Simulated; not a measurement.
# Bi2Cd3I2Se3, PBE: a self-consistent calculation at fixed positions

Program: an electronic-structure code (development build), plane waves with its own PAW datasets. The cell is a crystal's, with a point defect. It was generated, and needn't be a real material.

## Input

Lengths are in Å, energies in eV and positions fractional. Keys for the starting density, mixing and convergence are left out.

```yaml
crystal:
  lattice:
    - [-0.000708, 4.261872, 0.00035]
    - [6.94563, -2.132089, -0.001667]
    - [0.16143, -0.000878, -10.364893]
  atoms:
    - { symbol: Bi, position: [0.361049, 0.632615, 0.317714] }
    - { symbol: Bi, position: [0.74078, 0.443048, 0.699326] }
    - { symbol: Cd, position: [0.001421, 0.971232, 0.470936] }
    - { symbol: Cd, position: [0.987143, 0.997239, 0.010746] }
    - { symbol: I, position: [0.414381, 0.729302, 0.933898] }
    - { symbol: I, position: [0.625869, 0.280532, 0.077233] }
    - { symbol: Se, position: [0.873322, 0.854205, 0.274744] }
    - { symbol: Se, position: [0.079566, 0.215475, 0.757436] }
    - { symbol: Cd, position: [0.40851, 0.736616, 0.567662] }
    - { symbol: Se, position: [0.674392, 0.349285, 0.424377] }
kpoints:
  mp_grid: { grid: [5, 3, 2], shift: [0.0, 0.5, 0.0] }
magnetization:
  spin_polarized: false
scf:
  occupations: { method: fermi_dirac, width: 0.0546 }
  lower_state_search: "off"
hamiltonian:
  pseudopotentials: { kind: paw }
  xc: pbe
total_charge: -2
basis:
  ecutwfc: 420
```

## Result

- Free energy: -80970.5651 eV per cell, -8097.0565 eV per atom (its zero depends on the PAW datasets)
- Energy extrapolated to zero smearing: -80970.5433 eV per cell
- Valence electrons: 174
- k-points at the start of the run: 16
- Spin: not polarised

Electrons near each atom are the smooth valence density's integral over a sphere (radii in Å: Bi 1.40, Cd 1.40, I 1.40, Se 1.40). The spheres may overlap, only waves up to 11 Å⁻¹ are summed, and the values aren't ionic charges.

| Atom | Electrons |
|---|---|
| Bi 1 | 13.08 |
| Bi 2 | 12.84 |
| Cd 3 | 18.99 |
| Cd 4 | 18.69 |
| I 5 | 15.18 |
| I 6 | 15.16 |
| Se 7 | 15.58 |
| Se 8 | 15.08 |
| Cd 9 | 18.88 |
| Se 10 | 14.95 |

Long-wave Fourier components of the smooth valence density, as its integral over the cell times exp(-iG·r), in electrons:

| h k l | d, Å | Re | Im |
|---|---|---|---|
| 0 0 1 | 10.365 | -13.8 | -4.19 |
| 0 1 0 | 6.944 | 12.5 | 12.4 |
| 0 1 1 | 5.812 | 23.8 | -22.4 |
| 0 1 -1 | 5.728 | -2.06 | -3.44 |
| 0 0 2 | 5.182 | 25.7 | 8.28 |
| 0 1 2 | 4.185 | 15.0 | 11.8 |
| 0 1 -2 | 4.122 | 34.5 | 7.23 |
| 1 -1 0 | 4.075 | 22.7 | 10.4 |
| 1 0 0 | 4.074 | 5.83 | 11.7 |
| 1 -1 -1 | 3.798 | 15.0 | 10.7 |
| 1 0 1 | 3.797 | 15.6 | 0.27 |
| 1 -1 1 | 3.786 | -11.9 | -6.17 |
| 1 0 -1 | 3.786 | -11.9 | -1.26 |
| 0 2 0 | 3.472 | -19.4 | 19.2 |

This state isn't known to be the ground state.
